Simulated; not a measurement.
# KErS2, PBE: a self-consistent calculation at fixed positions

Program: an electronic-structure code (development build), plane waves with its own PAW datasets. The cell is a known structure type with other elements put in, then strained and with its atoms displaced. It was generated, and needn't be a real material.

## Input

Lengths are in Å, energies in eV and positions fractional. Keys for the starting density, mixing and convergence are left out.

```yaml
crystal:
  lattice:
    - [2.105159, 3.550575, 0.009559]
    - [-2.006485, 3.493605, 0.00116]
    - [-0.017842, -2.336971, 7.428315]
  atoms:
    - { symbol: K, position: [0.972597, 0.004764, 0.994037] }
    - { symbol: Er, position: [0.51114, 0.487018, 0.492725] }
    - { symbol: S, position: [0.231321, 0.247307, 0.718037] }
    - { symbol: S, position: [0.768307, 0.737358, 0.267876] }
kpoints:
  mp_grid: { grid: [5, 5, 3], shift: [0.0, 0.5, 0.0] }
magnetization:
  spin_polarized: false
scf:
  occupations: { method: fermi_dirac }
  lower_state_search: "off"
hamiltonian:
  pseudopotentials: { kind: paw }
  xc: pbe
basis:
  ecutwfc: 420
```

## Result

- Free energy: -15434.4123 eV per cell, -3858.6031 eV per atom (its zero depends on the PAW datasets)
- Energy extrapolated to zero smearing: -15434.1104 eV per cell
- Valence electrons: 43
- k-points at the start of the run: 38
- Spin: not polarised

Electrons near each atom are the smooth valence density's integral over a sphere (radii in Å: K 1.40, Er 1.40, S 1.32). The spheres may overlap, only waves up to 11 Å⁻¹ are summed, and the values aren't ionic charges.

| Atom | Electrons |
|---|---|
| K 1 | 7.88 |
| Er 2 | 19.81 |
| S 3 | 5.28 |
| S 4 | 5.28 |

Long-wave Fourier components of the smooth valence density, as its integral over the cell times exp(-iG·r), in electrons:

| h k l | d, Å | Re | Im |
|---|---|---|---|
| 0 0 1 | 7.432 | -13.8 | -0.69 |
| 0 0 2 | 3.716 | 15.3 | 1.32 |
| 1 0 0 | 3.551 | -9.36 | 2.11 |
| 1 1 -1 | 3.476 | -9.57 | 1.14 |
| 0 1 0 | 3.464 | -10.2 | -1.46 |
| 1 0 -1 | 3.416 | 14.6 | -0.77 |
| 1 1 0 | 3.360 | 14.6 | 0.65 |
| 0 1 -1 | 3.348 | 14.7 | 0.16 |
| 1 0 1 | 3.027 | 24.8 | 0.95 |
| 1 1 -2 | 2.973 | 24.5 | -1.01 |
| 0 1 1 | 2.966 | 24.5 | 2.35 |
| 1 0 -2 | 2.791 | -8.00 | 2.60 |
| 1 1 1 | 2.767 | -8.00 | 0.16 |
| 0 1 -2 | 2.760 | -7.52 | -0.42 |

This state isn't known to be the ground state.
